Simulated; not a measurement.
# Dy4Ga4Te4, r2SCAN: a self-consistent calculation at fixed positions

Program: an electronic-structure code (development build), plane waves with its own PAW datasets. The cell is a known structure type with other elements put in, at an estimated volume. It was generated, and needn't be a real material.

## Input

Lengths are in Å, energies in eV and positions fractional. Keys for the starting density, mixing and convergence are left out.

```yaml
crystal:
  lattice:
    - [7.447643, 0.0, 0.0]
    - [0.0, 3.999117, 0.0]
    - [0.0, 0.0, 9.766566]
  atoms:
    - { symbol: Dy, position: [0.22995, 0.25, 0.34109] }
    - { symbol: Dy, position: [0.27005, 0.75, 0.84109] }
    - { symbol: Dy, position: [0.72995, 0.25, 0.15891] }
    - { symbol: Dy, position: [0.77005, 0.75, 0.65891] }
    - { symbol: Ga, position: [0.09664, 0.25, 0.03949] }
    - { symbol: Ga, position: [0.40336, 0.75, 0.53949] }
    - { symbol: Ga, position: [0.59664, 0.25, 0.46051] }
    - { symbol: Ga, position: [0.90336, 0.75, 0.96051] }
    - { symbol: Te, position: [0.08512, 0.25, 0.64832] }
    - { symbol: Te, position: [0.41488, 0.75, 0.14832] }
    - { symbol: Te, position: [0.58512, 0.25, 0.85168] }
    - { symbol: Te, position: [0.91488, 0.75, 0.35168] }
kpoints:
  mp_grid: { grid: [3, 5, 2], shift: [0.0, 0.5, 0.5] }
magnetization:
  spin_polarized: false
scf:
  occupations: { method: fermi_dirac }
  lower_state_search: standard
hamiltonian:
  pseudopotentials: { kind: paw }
  xc: r2scan
basis:
  ecutwfc: 500
```

## Result

- Free energy: -85604.0355 eV per cell, -7133.6696 eV per atom (its zero depends on the PAW datasets)
- Energy extrapolated to zero smearing: -85603.4054 eV per cell
- Valence electrons: 196
- k-points at the start of the run: 6
- Spin: not polarised

Electrons near each atom are the smooth valence density's integral over a sphere (radii in Å: Dy 1.40, Ga 1.40, Te 1.40). The spheres may overlap, only waves up to 11 Å⁻¹ are summed, and the values aren't ionic charges.

| Atom | Electrons |
|---|---|
| Dy 1 | 17.88 |
| Dy 2 | 17.88 |
| Dy 3 | 17.88 |
| Dy 4 | 17.88 |
| Ga 5 | 12.00 |
| Ga 6 | 12.00 |
| Ga 7 | 12.00 |
| Ga 8 | 12.00 |
| Te 9 | 14.25 |
| Te 10 | 14.25 |
| Te 11 | 14.25 |
| Te 12 | 14.25 |

Long-wave Fourier components of the smooth valence density, as its integral over the cell times exp(-iG·r), in electrons:

| h k l | d, Å | Re | Im |
|---|---|---|---|
| 1 0 1 | 5.922 | 4.25 | 0.00 |
| 1 0 -1 | 5.922 | 4.25 | 0.00 |
| 0 0 2 | 4.883 | -2.66 | 0.00 |
| 1 0 2 | 4.084 | 20.4 | 0.00 |
| 1 0 -2 | 4.084 | -20.4 | 0.00 |
| 2 0 0 | 3.724 | -20.2 | 0.00 |
| 0 1 1 | 3.701 | -22.6 | 0.00 |
| 0 1 -1 | 3.701 | 22.6 | 0.00 |
| 2 0 1 | 3.479 | 9.31 | 0.00 |
| 2 0 -1 | 3.479 | -9.31 | 0.00 |
| 1 1 1 | 3.314 | 20.3 | 0.00 |
| 1 1 -1 | 3.314 | 20.3 | 0.00 |
| 1 -1 1 | 3.314 | -20.3 | 0.00 |
| 1 -1 -1 | 3.314 | -20.3 | 0.00 |

This state isn't known to be the ground state.
